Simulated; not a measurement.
# Se7Nd2, a composed functional: a self-consistent calculation at fixed positions

Program: an electronic-structure code (development build), plane waves with its own PAW datasets. The system is an isolated atom, molecule or cluster in a periodic box.

## Input

Lengths are in Å, energies in eV and positions fractional. Keys for the starting density, mixing and convergence are left out.

```yaml
crystal:
  lattice:
    - [12.261224, 0.0, 0.0]
    - [0.0, 15.184673, 0.0]
    - [0.0, 0.0, 15.176492]
  atoms:
    - { symbol: Se, position: [0.343978465, 0.524288504, 0.476353385] }
    - { symbol: Nd, position: [0.521300282, 0.603286121, 0.602052626], spin: 3 }
    - { symbol: Nd, position: [0.496213698, 0.397269805, 0.400284878], spin: 3 }
    - { symbol: Se, position: [0.327150974, 0.323747432, 0.283348976] }
    - { symbol: Se, position: [0.672849026, 0.460254973, 0.520308385] }
    - { symbol: Se, position: [0.552301237, 0.528259185, 0.264308206] }
    - { symbol: Se, position: [0.473601796, 0.471348284, 0.735691794] }
    - { symbol: Se, position: [0.378388678, 0.735834198, 0.677799349] }
    - { symbol: Se, position: [0.442661355, 0.264165802, 0.537395626] }
kpoints:
  mp_grid: { grid: [1, 1, 1], shift: [0.0, 0.0, 0.0] }
magnetization:
  spin_polarized: true
scf:
  occupations: { method: fermi_dirac, width: 0.0199 }
hamiltonian:
  pseudopotentials: { kind: paw }
  xc: { exchange: pbe, correlation: lda }
basis:
  ecutwfc: 420
```

## Result

- Free energy: -53352.4535 eV per cell, -5928.0504 eV per atom (its zero depends on the PAW datasets)
- Energy extrapolated to zero smearing: -53352.4488 eV per cell
- Valence electrons: 140
- k-points at the start of the run: 1
- Spin: collinear
- Total spin moment of the cell: about -2.0 μB

Electrons near each atom are the smooth valence density's integral over a sphere (radii in Å: Se 1.40, Nd 1.40). The spheres may overlap, only waves up to 11 Å⁻¹ are summed, and the values aren't ionic charges. The spin moments are the program's own, from other spheres that don't overlap.

| Atom | Electrons | Spin moment, μB |
|---|---|---|
| Se 1 | 14.80 | -0.58 |
| Nd 2 | 11.43 | 3.20 |
| Nd 3 | 11.45 | 3.06 |
| Se 4 | 14.64 | -1.01 |
| Se 5 | 14.80 | -0.61 |
| Se 6 | 14.65 | -0.98 |
| Se 7 | 14.66 | -0.91 |
| Se 8 | 14.69 | -0.83 |
| Se 9 | 14.63 | -1.04 |

Long-wave Fourier components of the smooth valence density, as its integral over the cell times exp(-iG·r), in electrons:

| h k l | d, Å | Re | Im |
|---|---|---|---|
| 0 1 0 | 15.185 | -93.0 | -15.7 |
| 0 0 1 | 15.177 | -80.9 | 2.27 |
| 1 0 0 | 12.261 | -105 | -25.7 |
| 0 1 1 | 10.734 | 26.2 | 18.2 |
| 0 1 -1 | 10.734 | 79.1 | 7.21 |
| 1 1 0 | 9.540 | 65.9 | 13.8 |
| 1 -1 0 | 9.540 | 74.0 | -6.83 |
| 1 0 1 | 9.537 | 58.8 | 4.01 |
| 1 0 -1 | 9.537 | 58.2 | 17.4 |
| 1 1 1 | 8.076 | -18.9 | 7.08 |
| 1 1 -1 | 8.076 | -54.1 | -29.7 |
| 1 -1 1 | 8.076 | -47.7 | -11.3 |
| 1 -1 -1 | 8.076 | -20.7 | 32.1 |
| 0 2 0 | 7.592 | 23.9 | 14.8 |

This state isn't known to be the ground state.
